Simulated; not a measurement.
# NaBr, LDA with spin-orbit coupling: a self-consistent calculation at fixed positions

Program: an electronic-structure code (development build), plane waves with its own PAW datasets. The cell is a known structure type with other elements put in, at an estimated volume. It was generated, and needn't be a real material.

## Input

Lengths are in Å, energies in eV and positions fractional. Keys for the starting density, mixing and convergence are left out.

```yaml
crystal:
  lattice:
    - [0.0, 3.024838, 3.024838]
    - [3.024838, 0.0, 3.024838]
    - [3.024838, 3.024838, 0.0]
  atoms:
    - { symbol: Na, position: [0.0, 0.0, 0.0] }
    - { symbol: Br, position: [0.5, 0.5, 0.5] }
kpoints:
  mp_grid: { grid: [5, 5, 5], shift: [0.0, 0.0, 0.0] }
magnetization:
  noncollinear: true
  spin_orbit: true
scf:
  occupations: { method: fermi_dirac, width: 0.02 }
hamiltonian:
  pseudopotentials: { kind: paw_fr }
  xc: lda
basis:
  ecutwfc: 420
```

## Result

- Free energy: -4163.9148 eV per cell, -2081.9574 eV per atom (its zero depends on the PAW datasets)
- Energy extrapolated to zero smearing: -4163.9148 eV per cell
- Valence electrons: 16
- k-points at the start of the run: 10
- Spin: spinor wavefunctions, with every site's spin moment under 0.01 μB

Electrons near each atom are the smooth valence density's integral over a sphere (radii in Å: Na 1.40, Br 1.40). The spheres may overlap, only waves up to 11 Å⁻¹ are summed, and the values aren't ionic charges.

| Atom | Electrons |
|---|---|
| Na 1 | 8.21 |
| Br 2 | 6.07 |

Long-wave Fourier components of the smooth valence density, as its integral over the cell times exp(-iG·r), in electrons:

| h k l | d, Å | Re | Im |
|---|---|---|---|
| 1 1 1 | 3.493 | 3.32 | 0.00 |
| 0 0 1 | 3.493 | 3.32 | 0.00 |
| 0 1 0 | 3.493 | 3.32 | 0.00 |
| 1 0 0 | 3.493 | 3.32 | 0.00 |
| 0 1 1 | 3.025 | 9.57 | 0.00 |
| 1 0 1 | 3.025 | 9.57 | 0.00 |
| 1 1 0 | 3.025 | 9.57 | 0.00 |
| 0 1 -1 | 2.139 | 6.63 | 0.00 |
| 1 0 -1 | 2.139 | 6.63 | 0.00 |
| 1 1 2 | 2.139 | 6.63 | 0.00 |
| 1 2 1 | 2.139 | 6.63 | 0.00 |
| 1 -1 0 | 2.139 | 6.63 | 0.00 |
| 2 1 1 | 2.139 | 6.63 | 0.00 |
| 0 1 2 | 1.824 | 4.55 | 0.00 |

This state isn't known to be the ground state.
